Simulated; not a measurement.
# K2OsBr6, PBE: a self-consistent calculation at fixed positions

Program: an electronic-structure code (development build), plane waves with its own PAW datasets. The cell is strained, with displaced atoms. It was generated, and needn't be a real material.

## Input

Lengths are in Å, energies in eV and positions fractional. Keys for the starting density, mixing and convergence are left out.

```yaml
crystal:
  lattice:
    - [0.138632, 5.06983, 4.956078]
    - [5.330566, -0.111946, 5.206655]
    - [5.253544, 5.243385, -0.034923]
  atoms:
    - { symbol: K, position: [0.240131, 0.241633, 0.264601] }
    - { symbol: K, position: [0.739016, 0.754617, 0.762982] }
    - { symbol: Os, position: [0.016884, 0.021483, 0.995753] }
    - { symbol: Br, position: [0.765267, 0.26084, 0.230016] }
    - { symbol: Br, position: [0.239662, 0.755719, 0.243501] }
    - { symbol: Br, position: [0.221117, 0.760585, 0.766879] }
    - { symbol: Br, position: [0.76615, 0.258089, 0.741547] }
    - { symbol: Br, position: [0.238936, 0.240636, 0.771521] }
    - { symbol: Br, position: [0.749788, 0.746117, 0.272825] }
kpoints:
  mp_grid: { grid: [3, 3, 3], shift: [0.5, 0.5, 0.5] }
magnetization:
  spin_polarized: false
scf:
  occupations: { method: fermi_dirac }
  lower_state_search: "off"
hamiltonian:
  pseudopotentials: { kind: paw }
  xc: pbe
basis:
  ecutwfc: 420
```

## Result

- Free energy: -31166.3211 eV per cell, -3462.9246 eV per atom (its zero depends on the PAW datasets)
- Energy extrapolated to zero smearing: -31166.1728 eV per cell
- Valence electrons: 76
- k-points at the start of the run: 14
- Spin: not polarised

Electrons near each atom are the smooth valence density's integral over a sphere (radii in Å: K 1.40, Os 1.40, Br 1.40). The spheres may overlap, only waves up to 11 Å⁻¹ are summed, and the values aren't ionic charges.

| Atom | Electrons |
|---|---|
| K 1 | 7.79 |
| K 2 | 7.79 |
| Os 3 | 14.77 |
| Br 4 | 6.11 |
| Br 5 | 6.11 |
| Br 6 | 6.07 |
| Br 7 | 6.05 |
| Br 8 | 6.28 |
| Br 9 | 6.03 |

Long-wave Fourier components of the smooth valence density, as its integral over the cell times exp(-iG·r), in electrons:

| h k l | d, Å | Re | Im |
|---|---|---|---|
| 0 1 0 | 6.148 | 14.3 | -1.70 |
| 0 0 1 | 6.025 | 14.7 | 0.33 |
| 1 1 1 | 5.970 | 14.1 | -2.74 |
| 1 0 0 | 5.759 | 16.1 | -1.23 |
| 0 1 1 | 5.219 | 9.29 | -0.73 |
| 1 0 1 | 5.206 | 9.18 | -1.57 |
| 1 1 0 | 5.090 | 8.74 | -5.87 |
| 0 1 -1 | 3.745 | 14.5 | -1.91 |
| 1 2 1 | 3.723 | 13.9 | -3.35 |
| 1 1 2 | 3.711 | 14.2 | -4.94 |
| 1 -1 0 | 3.661 | 14.6 | -0.14 |
| 1 0 -1 | 3.569 | 14.4 | -1.69 |
| 2 1 1 | 3.542 | 13.8 | -2.02 |
| 1 -1 1 | 3.184 | 8.60 | 0.54 |

This state isn't known to be the ground state.
